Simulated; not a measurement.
# Sr2P4H8, r2SCAN: a self-consistent calculation at fixed positions

Program: an electronic-structure code (development build), plane waves with its own PAW datasets. The cell is a known structure type with other elements put in, at an estimated volume. It was generated, and needn't be a real material.

## Input

Lengths are in Å, energies in eV and positions fractional. Keys for the starting density, mixing and convergence are left out.

```yaml
crystal:
  lattice:
    - [0.0, 5.880269, 0.0]
    - [5.880269, 0.0, 0.0]
    - [2.940135, 2.940135, -5.884584]
  atoms:
    - { symbol: Sr, position: [0.0, 0.0, 0.0] }
    - { symbol: Sr, position: [0.75, 0.25, 0.5] }
    - { symbol: P, position: [0.24, 0.24, 0.52] }
    - { symbol: P, position: [0.99, 0.49, 0.02] }
    - { symbol: P, position: [0.51, 0.01, 0.98] }
    - { symbol: P, position: [0.76, 0.76, 0.48] }
    - { symbol: H, position: [0.86, 0.7, 0.6] }
    - { symbol: H, position: [0.45, 0.79, 0.1] }
    - { symbol: H, position: [0.54, 0.7, 0.6] }
    - { symbol: H, position: [0.45, 0.11, 0.1] }
    - { symbol: H, position: [0.89, 0.55, 0.9] }
    - { symbol: H, position: [0.3, 0.14, 0.4] }
    - { symbol: H, position: [0.21, 0.55, 0.9] }
    - { symbol: H, position: [0.3, 0.46, 0.4] }
kpoints:
  mp_grid: { grid: [4, 4, 3], shift: [0.5, 0.5, 0.0] }
magnetization:
  spin_polarized: false
scf:
  occupations: { method: fermi_dirac }
  lower_state_search: "off"
hamiltonian:
  pseudopotentials: { kind: paw }
  xc: r2scan
basis:
  ecutwfc: 500
```

## Result

- Free energy: -10271.0818 eV per cell, -733.6487 eV per atom (its zero depends on the PAW datasets)
- Energy extrapolated to zero smearing: -10271.0818 eV per cell
- Valence electrons: 48
- k-points at the start of the run: 16
- Spin: not polarised

Electrons near each atom are the smooth valence density's integral over a sphere (radii in Å: Sr 1.40, P 1.39, H 0.66). The spheres may overlap, only waves up to 11 Å⁻¹ are summed, and the values aren't ionic charges.

| Atom | Electrons |
|---|---|
| Sr 1 | 8.17 |
| Sr 2 | 8.17 |
| P 3 | 5.55 |
| P 4 | 5.55 |
| P 5 | 5.55 |
| P 6 | 5.55 |
| H 7 | 0.95 |
| H 8 | 0.95 |
| H 9 | 0.95 |
| H 10 | 0.95 |
| H 11 | 0.95 |
| H 12 | 0.95 |
| H 13 | 0.95 |
| H 14 | 0.95 |

Long-wave Fourier components of the smooth valence density, as its integral over the cell times exp(-iG·r), in electrons:

| h k l | d, Å | Re | Im |
|---|---|---|---|
| 0 1 0 | 5.260 | 6.41 | -6.41 |
| 0 1 1 | 5.260 | 6.41 | 6.41 |
| 1 0 0 | 5.260 | 6.41 | 6.41 |
| 1 0 1 | 5.260 | 6.41 | -6.41 |
| 1 1 0 | 3.396 | -1.35 | 0.00 |
| 1 1 2 | 3.396 | -1.35 | 0.00 |
| 1 -1 1 | 3.396 | -1.35 | 0.00 |
| 1 -1 -1 | 3.396 | -1.35 | 0.00 |
| 0 1 2 | 3.263 | 5.68 | -5.68 |
| 1 0 2 | 3.263 | 5.68 | 5.68 |
| 0 1 -1 | 3.263 | 5.68 | 5.68 |
| 1 0 -1 | 3.263 | 5.68 | -5.68 |
| 0 0 2 | 2.942 | 17.8 | 0.00 |
| 0 2 1 | 2.940 | 17.9 | 0.00 |

This state isn't known to be the ground state.
